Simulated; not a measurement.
# O4Te2Cd2Bi2, r2SCAN: a self-consistent calculation at fixed positions

Program: an electronic-structure code (development build), plane waves with its own PAW datasets. The cell is a known structure type with other elements put in, then strained and with its atoms displaced. It was generated, and needn't be a real material.

## Input

Lengths are in Å, energies in eV and positions fractional. Keys for the starting density, mixing and convergence are left out.

```yaml
crystal:
  lattice:
    - [7.66649, -0.018919, -0.013204]
    - [-0.010322, 4.213935, 0.005478]
    - [-1.233951, 0.010876, 5.994695]
  atoms:
    - { symbol: O, position: [0.86183, 0.250973, 0.503052] }
    - { symbol: O, position: [0.117367, 0.745461, 0.509573] }
    - { symbol: O, position: [0.401593, 0.254911, 0.528167] }
    - { symbol: O, position: [0.602608, 0.747472, 0.461745] }
    - { symbol: Te, position: [0.806094, 0.752482, 0.018592] }
    - { symbol: Te, position: [0.176383, 0.247434, 0.957672] }
    - { symbol: Cd, position: [0.921335, 0.719966, 0.674595] }
    - { symbol: Cd, position: [0.078882, 0.276369, 0.332925] }
    - { symbol: Bi, position: [0.583017, 0.25007, 0.313389] }
    - { symbol: Bi, position: [0.396558, 0.724638, 0.673303] }
kpoints:
  mp_grid: { grid: [3, 4, 3], shift: [0.5, 0.0, 0.0] }
magnetization:
  spin_polarized: false
scf:
  occupations: { method: fermi_dirac }
  lower_state_search: "off"
hamiltonian:
  pseudopotentials: { kind: paw }
  xc: r2scan
basis:
  ecutwfc: 500
```

## Result

- Free energy: -57618.9917 eV per cell, -5761.8992 eV per atom (its zero depends on the PAW datasets)
- Energy extrapolated to zero smearing: -57618.8936 eV per cell
- Valence electrons: 126
- k-points at the start of the run: 19
- Spin: not polarised

Electrons near each atom are the smooth valence density's integral over a sphere (radii in Å: O 0.95, Te 1.40, Cd 1.40, Bi 1.40). The spheres may overlap, only waves up to 11 Å⁻¹ are summed, and the values aren't ionic charges.

| Atom | Electrons |
|---|---|
| O 1 | 5.66 |
| O 2 | 5.72 |
| O 3 | 5.73 |
| O 4 | 5.67 |
| Te 5 | 14.17 |
| Te 6 | 14.16 |
| Cd 7 | 19.06 |
| Cd 8 | 18.83 |
| Bi 9 | 12.78 |
| Bi 10 | 12.75 |

Long-wave Fourier components of the smooth valence density, as its integral over the cell times exp(-iG·r), in electrons:

| h k l | d, Å | Re | Im |
|---|---|---|---|
| 1 0 0 | 7.506 | 20.9 | -0.10 |
| 0 0 1 | 5.992 | -22.8 | 2.07 |
| 1 0 -1 | 5.230 | 1.73 | -1.37 |
| 1 0 1 | 4.278 | 6.52 | 4.23 |
| 0 1 0 | 4.214 | -7.31 | -0.20 |
| 2 0 0 | 3.753 | 11.6 | -0.90 |
| 1 -1 0 | 3.681 | 19.4 | 0.70 |
| 1 1 0 | 3.668 | -25.9 | 1.01 |
| 2 0 -1 | 3.519 | 8.04 | 0.85 |
| 0 1 1 | 3.451 | -31.9 | -1.21 |
| 0 1 -1 | 3.443 | 39.4 | 1.94 |
| 1 -1 -1 | 3.290 | 8.47 | -0.77 |
| 1 1 -1 | 3.273 | -7.89 | -1.45 |
| 1 -1 1 | 3.003 | 27.5 | 1.06 |

This state isn't known to be the ground state.
